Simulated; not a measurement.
# Br6Co2, r2SCAN: a self-consistent calculation at fixed positions

Program: an electronic-structure code (development build), plane waves with its own PAW datasets. The cell is a known structure type with other elements put in, then strained and with its atoms displaced. It was generated, and needn't be a real material.

## Input

Lengths are in Å, energies in eV and positions fractional. Keys for the starting density, mixing and convergence are left out.

```yaml
crystal:
  lattice:
    - [3.083819, -5.932331, 0.00215]
    - [3.075441, -2.174249, -5.495736]
    - [7.308497, 0.004269, 0.013938]
  atoms:
    - { symbol: Br, position: [0.381442, 0.745614, 0.755423] }
    - { symbol: Br, position: [0.09813, 0.394242, 0.752816] }
    - { symbol: Br, position: [0.750634, 0.122524, 0.755656] }
    - { symbol: Br, position: [0.608244, 0.248675, 0.251912] }
    - { symbol: Br, position: [0.876694, 0.613088, 0.255687] }
    - { symbol: Br, position: [0.231282, 0.876995, 0.26312] }
    - { symbol: Co, position: [0.99263, 0.016742, 0.000314] }
    - { symbol: Co, position: [0.500962, 0.504529, 0.511222] }
kpoints:
  mp_grid: { grid: [3, 3, 3], shift: [0.0, 0.0, 0.5] }
magnetization:
  spin_polarized: false
scf:
  occupations: { method: fermi_dirac, width: 0.0861 }
  lower_state_search: "off"
hamiltonian:
  pseudopotentials: { kind: paw }
  xc: r2scan
basis:
  ecutwfc: 500
```

## Result

- Free energy: -27020.7647 eV per cell, -3377.5956 eV per atom (its zero depends on the PAW datasets)
- Energy extrapolated to zero smearing: -27020.7219 eV per cell
- Valence electrons: 76
- k-points at the start of the run: 14
- Spin: not polarised

Electrons near each atom are the smooth valence density's integral over a sphere (radii in Å: Br 1.40, Co 1.39). The spheres may overlap, only waves up to 11 Å⁻¹ are summed, and the values aren't ionic charges.

| Atom | Electrons |
|---|---|
| Br 1 | 5.98 |
| Br 2 | 5.96 |
| Br 3 | 5.98 |
| Br 4 | 5.95 |
| Br 5 | 5.96 |
| Br 6 | 5.98 |
| Co 7 | 16.02 |
| Co 8 | 16.00 |

Long-wave Fourier components of the smooth valence density, as its integral over the cell times exp(-iG·r), in electrons:

| h k l | d, Å | Re | Im |
|---|---|---|---|
| 0 0 1 | 6.193 | -0.20 | 1.05 |
| 1 1 1 | 5.529 | 0.78 | 0.90 |
| 1 0 0 | 5.517 | 0.73 | 1.23 |
| 0 1 0 | 5.500 | -0.77 | -0.96 |
| 1 0 1 | 4.914 | 32.1 | -0.07 |
| 1 1 0 | 4.901 | 33.3 | -1.22 |
| 0 1 1 | 4.900 | 32.4 | -3.72 |
| 1 1 2 | 3.629 | 23.9 | -2.89 |
| 1 0 -1 | 3.617 | 24.3 | 1.58 |
| 0 1 -1 | 3.613 | 24.1 | -0.87 |
| 2 1 1 | 3.343 | 15.7 | -2.47 |
| 1 2 1 | 3.331 | 17.2 | -4.15 |
| 1 -1 0 | 3.330 | 16.0 | 1.86 |
| 1 0 2 | 3.129 | -0.01 | 2.30 |

This state isn't known to be the ground state.
